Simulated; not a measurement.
# Ta6Au2, r2SCAN: a self-consistent calculation at fixed positions

Program: an electronic-structure code (development build), plane waves with its own PAW datasets. The cell is strained, with displaced atoms. It was generated, and needn't be a real material.

## Input

Lengths are in Å, energies in eV and positions fractional. Keys for the starting density, mixing and convergence are left out.

```yaml
crystal:
  lattice:
    - [5.289239, 0.004719, -0.002266]
    - [0.004719, 5.288757, 0.002892]
    - [-0.002266, 0.002892, 5.294647]
  atoms:
    - { symbol: Ta, position: [0.235746, 0.008171, 0.487013] }
    - { symbol: Ta, position: [0.500968, 0.740644, 0.988175] }
    - { symbol: Ta, position: [0.736635, 0.974932, 0.491585] }
    - { symbol: Ta, position: [0.503615, 0.232299, 0.007889] }
    - { symbol: Ta, position: [0.993073, 0.492125, 0.758012] }
    - { symbol: Ta, position: [0.010068, 0.48388, 0.252408] }
    - { symbol: Au, position: [0.980691, 0.002601, 0.977011] }
    - { symbol: Au, position: [0.490622, 0.498665, 0.486445] }
kpoints:
  mp_grid: { grid: [4, 4, 4], shift: [0.0, 0.0, 0.5] }
magnetization:
  spin_polarized: false
scf:
  occupations: { method: fermi_dirac }
  lower_state_search: "off"
hamiltonian:
  pseudopotentials: { kind: paw }
  xc: r2scan
basis:
  ecutwfc: 500
```

## Result

- Free energy: -85993.1203 eV per cell, -10749.1400 eV per atom (its zero depends on the PAW datasets)
- Energy extrapolated to zero smearing: -85992.9605 eV per cell
- Valence electrons: 116
- k-points at the start of the run: 32
- Spin: not polarised

Electrons near each atom are the smooth valence density's integral over a sphere (radii in Å: Ta 1.40, Au 1.40). The spheres may overlap, only waves up to 11 Å⁻¹ are summed, and the values aren't ionic charges.

| Atom | Electrons |
|---|---|
| Ta 1 | 11.19 |
| Ta 2 | 11.19 |
| Ta 3 | 11.20 |
| Ta 4 | 11.21 |
| Ta 5 | 11.19 |
| Ta 6 | 11.21 |
| Au 7 | 18.10 |
| Au 8 | 18.08 |

Long-wave Fourier components of the smooth valence density, as its integral over the cell times exp(-iG·r), in electrons:

| h k l | d, Å | Re | Im |
|---|---|---|---|
| 0 0 1 | 5.295 | 0.26 | -0.20 |
| 1 0 0 | 5.289 | -0.06 | 1.09 |
| 0 1 0 | 5.289 | 0.46 | -0.82 |
| 0 1 1 | 3.744 | 9.79 | 0.99 |
| 1 0 -1 | 3.744 | 12.5 | -0.20 |
| 1 1 0 | 3.743 | 9.05 | 1.04 |
| 1 0 1 | 3.740 | 9.63 | 5.61 |
| 0 1 -1 | 3.740 | 12.6 | -2.90 |
| 1 -1 0 | 3.736 | 12.2 | 4.10 |
| 1 1 1 | 3.057 | 1.63 | 1.44 |
| 1 1 -1 | 3.056 | -0.14 | -0.28 |
| 1 -1 -1 | 3.055 | -2.21 | 0.39 |
| 1 -1 1 | 3.051 | -2.47 | 1.56 |
| 0 0 2 | 2.647 | 31.3 | 7.20 |

This state isn't known to be the ground state.
